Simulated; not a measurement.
# Si2Ag2Sr, PBE: a self-consistent calculation at fixed positions

Program: an electronic-structure code (development build), plane waves with its own PAW datasets. The cell is strained, with displaced atoms. It was generated, and needn't be a real material.

## Input

Lengths are in Å, energies in eV and positions fractional. Keys for the starting density, mixing and convergence are left out.

```yaml
crystal:
  lattice:
    - [-0.1332, 4.410866, -0.01152]
    - [4.399542, -0.1332, 0.153421]
    - [1.949626, 2.152615, -5.110209]
  atoms:
    - { symbol: Si, position: [0.397066, 0.395129, 0.215426] }
    - { symbol: Si, position: [0.614171, 0.615656, 0.778382] }
    - { symbol: Ag, position: [0.750274, 0.241913, 0.506661] }
    - { symbol: Ag, position: [0.251988, 0.750658, 0.495933] }
    - { symbol: Sr, position: [0.001618, 0.996275, 0.996595] }
kpoints:
  mp_grid: { grid: [5, 4, 4], shift: [0.0, 0.5, 0.0] }
magnetization:
  spin_polarized: false
scf:
  occupations: { method: fermi_dirac, width: 0.1301 }
  lower_state_search: "off"
hamiltonian:
  pseudopotentials: { kind: paw }
  xc: pbe
basis:
  ecutwfc: 420
```

## Result

- Free energy: -19998.3430 eV per cell, -3999.6686 eV per atom (its zero depends on the PAW datasets)
- Energy extrapolated to zero smearing: -19998.3011 eV per cell
- Valence electrons: 56
- k-points at the start of the run: 40
- Spin: not polarised

Electrons near each atom are the smooth valence density's integral over a sphere (radii in Å: Si 1.40, Ag 1.40, Sr 1.40). The spheres may overlap, only waves up to 11 Å⁻¹ are summed, and the values aren't ionic charges.

| Atom | Electrons |
|---|---|
| Si 1 | 3.42 |
| Si 2 | 3.44 |
| Ag 3 | 18.18 |
| Ag 4 | 18.18 |
| Sr 5 | 8.09 |

Long-wave Fourier components of the smooth valence density, as its integral over the cell times exp(-iG·r), in electrons:

| h k l | d, Å | Re | Im |
|---|---|---|---|
| 0 0 1 | 5.172 | -24.3 | 0.45 |
| 0 1 0 | 4.143 | 3.94 | 0.28 |
| 1 0 1 | 4.056 | 2.23 | 0.14 |
| 1 0 0 | 4.050 | 2.90 | 0.05 |
| 0 1 1 | 3.940 | 3.23 | 0.32 |
| 1 -1 0 | 3.206 | -18.9 | 0.64 |
| 1 1 1 | 3.018 | -18.6 | -0.16 |
| 0 1 -1 | 2.808 | 3.56 | -0.08 |
| 1 -1 1 | 2.791 | 28.4 | -0.96 |
| 1 0 2 | 2.718 | 6.17 | 0.10 |
| 1 0 -1 | 2.712 | 5.60 | -0.16 |
| 1 -1 -1 | 2.663 | 27.2 | -0.73 |
| 1 1 0 | 2.662 | 27.1 | 0.40 |
| 0 1 2 | 2.623 | 3.47 | 0.25 |

This state isn't known to be the ground state.
